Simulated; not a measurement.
# Fe2N2, a composed functional: a self-consistent calculation at fixed positions

Program: an electronic-structure code (development build), plane waves with its own PAW datasets. The cell is a known structure type with other elements put in, at an estimated volume. It was generated, and needn't be a real material.

## Input

Lengths are in Å, energies in eV and positions fractional. Keys for the starting density, mixing and convergence are left out.

```yaml
crystal:
  lattice:
    - [3.672911, 0.0, 0.0]
    - [0.0, 3.672911, 0.0]
    - [0.0, 0.0, 2.997453]
  atoms:
    - { symbol: Fe, position: [0.0, 0.5, 0.5] }
    - { symbol: Fe, position: [0.5, 0.0, 0.5] }
    - { symbol: "N", position: [0.0, 0.0, 0.0] }
    - { symbol: "N", position: [0.5, 0.5, 0.0] }
kpoints:
  mp_grid: { grid: [5, 5, 6], shift: [0.0, 0.0, 0.5] }
magnetization:
  spin_polarized: false
scf:
  occupations: { method: fermi_dirac }
  lower_state_search: "off"
hamiltonian:
  pseudopotentials: { kind: paw }
  xc: { exchange: r2scan, correlation: pbe }
basis:
  ecutwfc: 500
```

## Result

- Free energy: -9733.1320 eV per cell, -2433.2830 eV per atom (its zero depends on the PAW datasets)
- Energy extrapolated to zero smearing: -9733.0014 eV per cell
- Valence electrons: 42
- k-points at the start of the run: 18
- Spin: not polarised

Electrons near each atom are the smooth valence density's integral over a sphere (radii in Å: Fe 1.40, N 1.02). The spheres may overlap, only waves up to 11 Å⁻¹ are summed, and the values aren't ionic charges.

| Atom | Electrons |
|---|---|
| Fe 1 | 15.44 |
| Fe 2 | 15.44 |
| N 3 | 4.55 |
| N 4 | 4.55 |

Long-wave Fourier components of the smooth valence density, as the integral over the cell of the density times exp(-iG·r), in electrons:

| h k l | d, Å | Re | Im |
|---|---|---|---|
| 0 0 1 | 2.998 | -16.1 | 0.00 |
| 1 1 0 | 2.597 | -15.0 | 0.00 |
| 1 -1 0 | 2.597 | -15.0 | 0.00 |
| 1 1 1 | 1.963 | 20.3 | 0.00 |
| 1 1 -1 | 1.963 | 20.3 | 0.00 |
| 1 -1 1 | 1.963 | 20.3 | 0.00 |
| 1 -1 -1 | 1.963 | 20.3 | 0.00 |
| 0 2 0 | 1.837 | 18.7 | 0.00 |
| 2 0 0 | 1.837 | 18.7 | 0.00 |
| 0 2 1 | 1.566 | -10.5 | 0.00 |
| 0 2 -1 | 1.566 | -10.5 | 0.00 |
| 2 0 1 | 1.566 | -10.5 | 0.00 |
| 2 0 -1 | 1.566 | -10.5 | 0.00 |
| 0 0 2 | 1.499 | 14.0 | 0.00 |

This state isn't known to be the ground state. Spin polarisation was switched off, and a magnetic state may lie much lower.
